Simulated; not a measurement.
# LuHf, a composed functional: a self-consistent calculation at fixed positions

Program: an electronic-structure code (development build), plane waves with its own PAW datasets. The system is an isolated atom, molecule or cluster in a periodic box.

## Input

Lengths are in Å, energies in eV and positions fractional. Keys for the starting density, mixing and convergence are left out.

```yaml
crystal:
  lattice:
    - [11.587244, 0.0, 0.0]
    - [0.0, 9.396118, 0.0]
    - [0.0, 0.0, 13.235963]
  atoms:
    - { symbol: Lu, position: [0.587902425, 0.523546947, 0.633151718], spin: 1.0 }
    - { symbol: Hf, position: [0.412097575, 0.476453053, 0.366848282], spin: 2.0 }
kpoints:
  mp_grid: { grid: [1, 1, 1], shift: [0.0, 0.0, 0.0] }
magnetization:
  spin_polarized: true
scf:
  occupations: { method: gaussian, width: 0.0444 }
hamiltonian:
  pseudopotentials: { kind: paw }
  xc: { exchange: rpw86, correlation: lyp }
basis:
  ecutwfc: 420
```

## Result

- Free energy: -30565.3737 eV per cell, -15282.6868 eV per atom (its zero depends on the PAW datasets)
- Energy extrapolated to zero smearing: -30565.3737 eV per cell
- Valence electrons: 51
- k-points at the start of the run: 1
- Spin: collinear
- Total spin moment of the cell: about 3.0 μB

Electrons near each atom are the smooth valence density's integral over a sphere (radii in Å: Lu 1.40, Hf 1.40). The spheres may overlap, only waves up to 11 Å⁻¹ are summed, and the values aren't ionic charges. The spin moments are the program's own, from other spheres that don't overlap.

| Atom | Electrons | Spin moment, μB |
|---|---|---|
| Lu 1 | 22.62 | 0.58 |
| Hf 2 | 23.68 | 1.74 |

Long-wave Fourier components of the smooth valence density, as its integral over the cell times exp(-iG·r), in electrons:

| h k l | d, Å | Re | Im |
|---|---|---|---|
| 0 0 1 | 13.236 | -33.3 | -0.87 |
| 1 0 0 | 11.587 | -41.9 | -0.60 |
| 0 1 0 | 9.396 | -47.7 | -0.17 |
| 1 0 1 | 8.718 | 8.79 | 1.08 |
| 1 0 -1 | 8.718 | 46.0 | -0.29 |
| 0 1 1 | 7.662 | 26.1 | 0.87 |
| 0 1 -1 | 7.662 | 36.4 | -0.65 |
| 1 1 0 | 7.298 | 35.8 | 0.64 |
| 1 -1 0 | 7.298 | 43.0 | 0.39 |
| 0 0 2 | 6.618 | -4.55 | 0.99 |
| 1 1 1 | 6.391 | -1.69 | -0.97 |
| 1 1 -1 | 6.391 | -45.2 | 0.14 |
| 1 -1 1 | 6.391 | -14.9 | -0.89 |
| 1 -1 -1 | 6.391 | -41.4 | 0.37 |

This state isn't known to be the ground state.
